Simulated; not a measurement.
# H4I6O2K2, r2SCAN: a self-consistent calculation at fixed positions

Program: an electronic-structure code (development build), plane waves with its own PAW datasets. The cell matches entry 2107199 of the Crystallography Open Database, at 1.001 times its volume per atom.

## Input

Lengths are in Å, energies in eV and positions fractional. Keys for the starting density, mixing and convergence are left out.

```yaml
crystal:
  lattice:
    - [4.629988, 0.0, 0.0]
    - [0.0, 10.049143, 0.0]
    - [0.316397, 0.0, 8.647945]
  atoms:
    - { symbol: H, position: [0.3846, 0.7924, 0.3711] }
    - { symbol: H, position: [0.8846, 0.2076, 0.8711] }
    - { symbol: H, position: [0.378, 0.6502, 0.3373] }
    - { symbol: H, position: [0.878, 0.3498, 0.8373] }
    - { symbol: I, position: [0.3887, 0.0316, 0.0] }
    - { symbol: I, position: [0.8887, 0.9684, 0.5] }
    - { symbol: O, position: [0.3961, 0.7334, 0.2915] }
    - { symbol: O, position: [0.8961, 0.2666, 0.7915] }
    - { symbol: I, position: [0.9272, 0.454, 0.4054] }
    - { symbol: I, position: [0.4272, 0.546, 0.9054] }
    - { symbol: K, position: [0.9055, 0.7635, 0.1218] }
    - { symbol: K, position: [0.4055, 0.2365, 0.6218] }
    - { symbol: I, position: [0.1639, 0.2438, 0.2021] }
    - { symbol: I, position: [0.6639, 0.7562, 0.7021] }
kpoints:
  mp_grid: { grid: [4, 2, 2], shift: [0.5, 0.5, 0.0] }
magnetization:
  spin_polarized: false
scf:
  occupations: { method: cold, width: 0.0146 }
  lower_state_search: "off"
hamiltonian:
  pseudopotentials: { kind: paw }
  xc: r2scan
basis:
  ecutwfc: 500
```

## Result

- Free energy: -49461.8399 eV per cell, -3532.9886 eV per atom (its zero depends on the PAW datasets)
- Energy extrapolated to zero smearing: -49461.8399 eV per cell
- Valence electrons: 136
- k-points at the start of the run: 4
- Spin: not polarised

Electrons near each atom are the smooth valence density's integral over a sphere (radii in Å: H 0.66, I 1.40, O 0.95, K 1.40). The spheres may overlap, only waves up to 11 Å⁻¹ are summed, and the values aren't ionic charges.

| Atom | Electrons |
|---|---|
| H 1 | 1.22 |
| H 2 | 1.22 |
| H 3 | 1.16 |
| H 4 | 1.16 |
| I 5 | 15.07 |
| I 6 | 15.07 |
| O 7 | 6.11 |
| O 8 | 6.11 |
| I 9 | 15.07 |
| I 10 | 15.07 |
| K 11 | 7.81 |
| K 12 | 7.81 |
| I 13 | 14.99 |
| I 14 | 14.99 |

Long-wave Fourier components of the smooth valence density, as the integral over the cell of the density times exp(-iG·r), in electrons:

| h k l | d, Å | Re | Im |
|---|---|---|---|
| 0 1 0 | 10.049 | 1.55 | 0.00 |
| 0 1 1 | 6.555 | -9.53 | -1.43 |
| 0 1 -1 | 6.555 | 9.53 | -1.43 |
| 0 2 0 | 5.025 | -4.93 | 0.00 |
| 0 2 1 | 4.345 | 4.82 | -20.0 |
| 0 2 -1 | 4.345 | -4.82 | -20.0 |
| 0 0 2 | 4.324 | 4.81 | 4.26 |
| 1 1 0 | 4.203 | -20.8 | -15.2 |
| 1 -1 0 | 4.203 | 20.8 | 15.2 |
| 1 0 1 | 4.143 | -40.3 | -46.8 |
| 1 0 -1 | 4.019 | -6.47 | -1.44 |
| 0 1 2 | 3.972 | 15.9 | -24.4 |
| 0 1 -2 | 3.972 | 15.9 | 24.4 |
| 1 1 1 | 3.830 | -5.64 | 2.60 |

This state isn't known to be the ground state.
